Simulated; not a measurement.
# ErB2, PBE: a self-consistent calculation at fixed positions

Program: an electronic-structure code (development build), plane waves with its own PAW datasets. The cell is a known structure type with other elements put in, then strained and with its atoms displaced. It was generated, and needn't be a real material.

## Input

Lengths are in Å, energies in eV and positions fractional. Keys for the starting density, mixing and convergence are left out.

```yaml
crystal:
  lattice:
    - [1.585813, 2.754443, -0.00119]
    - [-1.598906, 2.762003, -0.006557]
    - [0.006582, -0.005485, 3.896172]
  atoms:
    - { symbol: Er, position: [0.982147, 0.019966, 0.001181] }
    - { symbol: B, position: [0.32829, 0.321444, 0.47303] }
    - { symbol: B, position: [0.643494, 0.677079, 0.489029] }
kpoints:
  mp_grid: { grid: [6, 6, 5], shift: [0.0, 0.0, 0.0] }
magnetization:
  spin_polarized: false
scf:
  occupations: { method: fermi_dirac, width: 0.0603 }
  lower_state_search: "off"
hamiltonian:
  pseudopotentials: { kind: paw }
  xc: pbe
basis:
  ecutwfc: 420
```

## Result

- Free energy: -12399.0066 eV per cell, -4133.0022 eV per atom (its zero depends on the PAW datasets)
- Energy extrapolated to zero smearing: -12398.9008 eV per cell
- Valence electrons: 28
- k-points at the start of the run: 92
- Spin: not polarised

Electrons near each atom are the smooth valence density's integral over a sphere (radii in Å: Er 1.40, B 1.15). The spheres may overlap, only waves up to 11 Å⁻¹ are summed, and the values aren't ionic charges.

| Atom | Electrons |
|---|---|
| Er 1 | 20.30 |
| B 2 | 3.08 |
| B 3 | 3.07 |

Long-wave Fourier components of the smooth valence density, as its integral over the cell times exp(-iG·r), in electrons:

| h k l | d, Å | Re | Im |
|---|---|---|---|
| 0 0 1 | 3.896 | 13.0 | -0.61 |
| 0 1 0 | 2.764 | 12.5 | -1.73 |
| 1 1 0 | 2.758 | 12.4 | -0.31 |
| 1 0 0 | 2.752 | 12.2 | 1.41 |
| 0 1 -1 | 2.259 | 12.2 | -1.45 |
| 1 1 -1 | 2.254 | 12.3 | -0.09 |
| 1 0 1 | 2.250 | 12.2 | 1.38 |
| 0 1 1 | 2.250 | 12.0 | -1.44 |
| 1 1 1 | 2.248 | 12.4 | -0.04 |
| 1 0 -1 | 2.246 | 12.4 | 1.33 |
| 0 0 2 | 1.948 | 10.6 | 0.07 |
| 1 2 0 | 1.596 | 7.45 | -1.01 |
| 0 1 -2 | 1.595 | 7.27 | -0.79 |
| 1 1 -2 | 1.593 | 7.30 | 0.03 |

This state isn't known to be the ground state.
